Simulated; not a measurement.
# Au2Cs2Cl6, Hartree-Fock: a self-consistent calculation at fixed positions

Program: an electronic-structure code (development build), plane waves with its own PAW datasets. The cell matches entry 1510382 of the Crystallography Open Database, at 0.998 times its volume per atom.

## Input

Lengths are in Å, energies in eV and positions fractional. Keys for the starting density, mixing and convergence are left out.

```yaml
crystal:
  lattice:
    - [0.0, 6.930343, 0.0]
    - [6.930343, 0.0, 0.0]
    - [3.465172, 3.465172, -5.039809]
  atoms:
    - { symbol: Au, position: [0.5, 0.5, 0.0] }
    - { symbol: Au, position: [0.0, 0.0, 0.0] }
    - { symbol: Cs, position: [0.75, 0.25, 0.5] }
    - { symbol: Cs, position: [0.25, 0.75, 0.5] }
    - { symbol: Cl, position: [0.2351, 0.2351, 0.0] }
    - { symbol: Cl, position: [0.2351, 0.7649, 0.0] }
    - { symbol: Cl, position: [0.7649, 0.7649, 0.0] }
    - { symbol: Cl, position: [0.7649, 0.2351, 0.0] }
    - { symbol: Cl, position: [0.7282, 0.7282, 0.5436] }
    - { symbol: Cl, position: [0.2718, 0.2718, 0.4564] }
kpoints:
  mp_grid: { grid: [2, 2, 2], shift: [0, 0, 0] }
magnetization:
  spin_polarized: false
scf:
  occupations: { method: fermi_dirac }
hamiltonian:
  pseudopotentials: { kind: paw }
  xc: hf
basis:
  ecutwfc: 420
```

## Result

The hybrid ran on the mesh above. Its free energy and density were then corrected to a 3×3×4 mesh, by adding the change that a PBE run showed between the two meshes.

- Free energy: -43645.0998 eV per cell, -4364.5100 eV per atom (its zero depends on the PAW datasets)
- Valence electrons: 98
- k-points at the start of the run: 4
- Spin: not polarised

Electrons near each atom are the smooth valence density's integral over a sphere (radii in Å: Au 1.40, Cs 1.40, Cl 1.28). The spheres may overlap, only waves up to 11 Å⁻¹ are summed, and the values aren't ionic charges.

| Atom | Electrons |
|---|---|
| Au 1 | 18.08 |
| Au 2 | 18.00 |
| Cs 3 | 6.70 |
| Cs 4 | 6.70 |
| Cl 5 | 6.37 |
| Cl 6 | 6.37 |
| Cl 7 | 6.37 |
| Cl 8 | 6.37 |
| Cl 9 | 6.41 |
| Cl 10 | 6.41 |

Long-wave Fourier components of the smooth valence density, as its integral over the cell times exp(-iG·r), in electrons:

| h k l | d, Å | Re | Im |
|---|---|---|---|
| 0 1 1 | 5.711 | 0.41 | 0.00 |
| 1 0 0 | 5.711 | 0.41 | 0.00 |
| 0 1 0 | 5.711 | 0.41 | 0.00 |
| 1 0 1 | 5.711 | 0.41 | 0.00 |
| 0 0 1 | 5.040 | 31.0 | 0.00 |
| 1 1 1 | 4.901 | 30.8 | 0.00 |
| 1 -1 0 | 4.901 | 30.8 | 0.00 |
| 1 1 2 | 3.513 | 25.9 | 0.00 |
| 1 -1 -1 | 3.513 | 25.9 | 0.00 |
| 1 1 0 | 3.513 | 25.9 | 0.00 |
| 1 -1 1 | 3.513 | 25.9 | 0.00 |
| 0 2 1 | 3.465 | 25.7 | 0.00 |
| 2 0 1 | 3.465 | 25.7 | 0.00 |
| 0 1 2 | 3.023 | 3.96 | 0.00 |

This state isn't known to be the ground state.
